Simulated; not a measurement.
# SnSiTe3, PBE: a self-consistent calculation at fixed positions

Program: an electronic-structure code (development build), plane waves with its own PAW datasets. The cell is a known structure type with other elements put in, at an estimated volume. It was generated, and needn't be a real material.

## Input

Lengths are in Å, energies in eV and positions fractional. Keys for the starting density, mixing and convergence are left out.

```yaml
crystal:
  lattice:
    - [3.577778, 6.196892, 0.0]
    - [-3.577778, 6.196892, 0.0]
    - [0.0, 0.0, 7.215515]
  atoms:
    - { symbol: Sn, position: [0.3333, 0.3334, 0.4999] }
    - { symbol: Si, position: [0.0, 0.0, 0.3382] }
    - { symbol: Te, position: [0.0, 0.6601, 0.23403] }
    - { symbol: Te, position: [0.3399, 0.0, 0.23403] }
    - { symbol: Te, position: [0.6601, 0.3399, 0.23403] }
kpoints:
  mp_grid: { grid: [3, 3, 3], shift: [0.0, 0.0, 0.5] }
magnetization:
  spin_polarized: false
scf:
  occupations: { method: cold, width: 0.1027 }
  lower_state_search: "off"
hamiltonian:
  pseudopotentials: { kind: paw }
  xc: pbe
basis:
  ecutwfc: 420
```

## Result

- Free energy: -27598.9621 eV per cell, -5519.7924 eV per atom (its zero depends on the PAW datasets)
- Energy extrapolated to zero smearing: -27598.9624 eV per cell
- Valence electrons: 66
- k-points at the start of the run: 14
- Spin: not polarised

Electrons near each atom are the smooth valence density's integral over a sphere (radii in Å: Sn 1.40, Si 1.40, Te 1.40). The spheres may overlap, only waves up to 11 Å⁻¹ are summed, and the values aren't ionic charges.

| Atom | Electrons |
|---|---|
| Sn 1 | 12.02 |
| Si 2 | 3.13 |
| Te 3 | 14.04 |
| Te 4 | 14.04 |
| Te 5 | 14.04 |

Long-wave Fourier components of the smooth valence density, as its integral over the cell times exp(-iG·r), in electrons:

| h k l | d, Å | Re | Im |
|---|---|---|---|
| 0 0 1 | 7.215 | -9.72 | -45.6 |
| 0 1 0 | 6.197 | -4.10 | -10.3 |
| 1 0 0 | 6.197 | -4.09 | -10.3 |
| 1 1 0 | 6.197 | -4.09 | 10.3 |
| 0 1 1 | 4.701 | 4.20 | 8.21 |
| 0 1 -1 | 4.701 | 4.20 | 10.3 |
| 1 0 1 | 4.701 | 4.20 | 8.21 |
| 1 0 -1 | 4.701 | 4.19 | 10.3 |
| 1 1 1 | 4.701 | 4.19 | -10.3 |
| 1 1 -1 | 4.701 | 4.20 | -8.21 |
| 0 0 2 | 3.608 | -23.3 | -4.84 |
| 1 -1 0 | 3.578 | -5.28 | -27.9 |
| 1 2 0 | 3.578 | -5.28 | -27.9 |
| 2 1 0 | 3.578 | -5.28 | 27.9 |

This state isn't known to be the ground state.
